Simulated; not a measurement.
# Sr2Cu6P5, revPBE: a self-consistent calculation at fixed positions

Program: an electronic-structure code (development build), plane waves with its own PAW datasets. The cell is strained, with displaced atoms. It was generated, and needn't be a real material.

## Input

Lengths are in Å, energies in eV and positions fractional. Keys for the starting density, mixing and convergence are left out.

```yaml
crystal:
  lattice:
    - [-0.014918, 4.178677, 0.000906]
    - [4.298721, -0.014918, 0.024961]
    - [2.067163, 2.079166, -12.538698]
  atoms:
    - { symbol: Sr, position: [0.350301, 0.358279, 0.314699] }
    - { symbol: Sr, position: [0.631831, 0.645435, 0.697205] }
    - { symbol: Cu, position: [0.052834, 0.55684, 0.894778] }
    - { symbol: Cu, position: [0.548207, 0.027256, 0.907992] }
    - { symbol: Cu, position: [0.952542, 0.443032, 0.09811] }
    - { symbol: Cu, position: [0.447163, 0.939516, 0.105651] }
    - { symbol: Cu, position: [0.731397, 0.233701, 0.508432] }
    - { symbol: Cu, position: [0.262879, 0.74544, 0.494434] }
    - { symbol: P, position: [0.512059, 0.484023, 0.99933] }
    - { symbol: P, position: [0.101108, 0.072695, 0.807318] }
    - { symbol: P, position: [0.895996, 0.917116, 0.193378] }
    - { symbol: P, position: [0.172343, 0.200785, 0.608069] }
    - { symbol: P, position: [0.782539, 0.807081, 0.392108] }
kpoints:
  mp_grid: { grid: [5, 4, 2], shift: [0.0, 0.5, 0.0] }
magnetization:
  spin_polarized: false
scf:
  occupations: { method: fermi_dirac }
  lower_state_search: "off"
hamiltonian:
  pseudopotentials: { kind: paw }
  xc: revpbe
basis:
  ecutwfc: 420
```

## Result

- Free energy: -50666.6003 eV per cell, -3897.4308 eV per atom (its zero depends on the PAW datasets)
- Energy extrapolated to zero smearing: -50666.5418 eV per cell
- Valence electrons: 159
- k-points at the start of the run: 20
- Spin: not polarised

Electrons near each atom are the smooth valence density's integral over a sphere (radii in Å: Sr 1.40, Cu 1.40, P 1.39). The spheres may overlap, only waves up to 11 Å⁻¹ are summed, and the values aren't ionic charges.

| Atom | Electrons |
|---|---|
| Sr 1 | 8.07 |
| Sr 2 | 8.08 |
| Cu 3 | 18.67 |
| Cu 4 | 18.68 |
| Cu 5 | 18.64 |
| Cu 6 | 18.67 |
| Cu 7 | 18.56 |
| Cu 8 | 18.58 |
| P 9 | 4.75 |
| P 10 | 4.62 |
| P 11 | 4.62 |
| P 12 | 4.58 |
| P 13 | 4.61 |

Long-wave Fourier components of the smooth valence density, as its integral over the cell times exp(-iG·r), in electrons:

| h k l | d, Å | Re | Im |
|---|---|---|---|
| 0 0 1 | 12.551 | 16.9 | -0.03 |
| 0 0 2 | 6.276 | 44.8 | -0.21 |
| 0 1 0 | 4.245 | -1.80 | 3.28 |
| 0 1 1 | 4.229 | -3.43 | 1.29 |
| 0 0 3 | 4.184 | -41.2 | 0.12 |
| 1 0 0 | 4.122 | -7.48 | -0.93 |
| 1 0 1 | 4.122 | -0.70 | 1.47 |
| 0 1 -1 | 3.842 | 3.18 | 3.23 |
| 0 1 2 | 3.805 | -0.35 | -1.85 |
| 1 0 -1 | 3.739 | 6.63 | -1.08 |
| 1 0 2 | 3.738 | 2.14 | 1.20 |
| 0 1 -2 | 3.284 | 4.61 | 0.04 |
| 0 1 3 | 3.246 | -2.09 | -0.10 |
| 1 0 -2 | 3.212 | -9.15 | 0.45 |

This state isn't known to be the ground state.
